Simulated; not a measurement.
# Sr2Pt12Pb2, r2SCAN: a self-consistent calculation at fixed positions

Program: an electronic-structure code (development build), plane waves with its own PAW datasets. The cell is a known structure type with other elements put in, at an estimated volume. It was generated, and needn't be a real material.

## Input

Lengths are in Å, energies in eV and positions fractional. Keys for the starting density, mixing and convergence are left out.

```yaml
crystal:
  lattice:
    - [5.564039, 0.0, 0.0]
    - [0.0, 5.564039, 0.0]
    - [0.0, 0.0, 9.568865]
  atoms:
    - { symbol: Sr, position: [0.0, 0.0, 0.0] }
    - { symbol: Sr, position: [0.0, 0.0, 0.5] }
    - { symbol: Pt, position: [0.196, 0.196, 0.25] }
    - { symbol: Pt, position: [0.804, 0.196, 0.75] }
    - { symbol: Pt, position: [0.804, 0.804, 0.25] }
    - { symbol: Pt, position: [0.196, 0.804, 0.75] }
    - { symbol: Pt, position: [0.804, 0.804, 0.75] }
    - { symbol: Pt, position: [0.196, 0.804, 0.25] }
    - { symbol: Pt, position: [0.196, 0.196, 0.75] }
    - { symbol: Pt, position: [0.804, 0.196, 0.25] }
    - { symbol: Pt, position: [0.0, 0.5, 0.5] }
    - { symbol: Pt, position: [0.5, 0.0, 0.0] }
    - { symbol: Pt, position: [0.5, 0.5, 0.0] }
    - { symbol: Pt, position: [0.5, 0.5, 0.5] }
    - { symbol: Pb, position: [0.5, 0.5, 0.25] }
    - { symbol: Pb, position: [0.5, 0.5, 0.75] }
kpoints:
  mp_grid: { grid: [3, 3, 2], shift: [0.5, 0.5, 0.0] }
magnetization:
  spin_polarized: false
scf:
  occupations: { method: fermi_dirac, width: 0.0273 }
  lower_state_search: "off"
hamiltonian:
  pseudopotentials: { kind: paw }
  xc: r2scan
basis:
  ecutwfc: 500
```

## Result

- Free energy: -181371.2923 eV per cell, -11335.7058 eV per atom (its zero depends on the PAW datasets)
- Energy extrapolated to zero smearing: -181371.2806 eV per cell
- Valence electrons: 264
- k-points at the start of the run: 6
- Spin: not polarised

Electrons near each atom are the smooth valence density's integral over a sphere (radii in Å: Sr 1.40, Pt 1.40, Pb 1.40). The spheres may overlap, only waves up to 11 Å⁻¹ are summed, and the values aren't ionic charges.

| Atom | Electrons |
|---|---|
| Sr 1 | 8.48 |
| Sr 2 | 8.48 |
| Pt 3 | 17.97 |
| Pt 4 | 17.97 |
| Pt 5 | 17.97 |
| Pt 6 | 17.97 |
| Pt 7 | 17.97 |
| Pt 8 | 17.97 |
| Pt 9 | 17.97 |
| Pt 10 | 17.97 |
| Pt 11 | 16.92 |
| Pt 12 | 16.92 |
| Pt 13 | 17.26 |
| Pt 14 | 17.26 |
| Pb 15 | 13.23 |
| Pb 16 | 13.23 |

Long-wave Fourier components of the smooth valence density, as its integral over the cell times exp(-iG·r), in electrons:

| h k l | d, Å | Re | Im |
|---|---|---|---|
| 0 1 0 | 5.564 | 2.79 | 0.00 |
| 1 0 0 | 5.564 | 2.79 | 0.00 |
| 0 1 1 | 4.810 | 29.3 | 0.00 |
| 0 1 -1 | 4.810 | 29.3 | 0.00 |
| 1 0 1 | 4.810 | -29.3 | 0.00 |
| 1 0 -1 | 4.810 | -29.3 | 0.00 |
| 0 0 2 | 4.784 | -65.0 | 0.00 |
| 1 1 0 | 3.934 | 43.0 | 0.00 |
| 1 -1 0 | 3.934 | 43.0 | 0.00 |
| 0 1 2 | 3.628 | -29.9 | 0.00 |
| 0 1 -2 | 3.628 | -29.9 | 0.00 |
| 1 0 2 | 3.628 | -29.9 | 0.00 |
| 1 0 -2 | 3.628 | -29.9 | 0.00 |
| 1 1 2 | 3.039 | -15.5 | 0.00 |

This state isn't known to be the ground state.
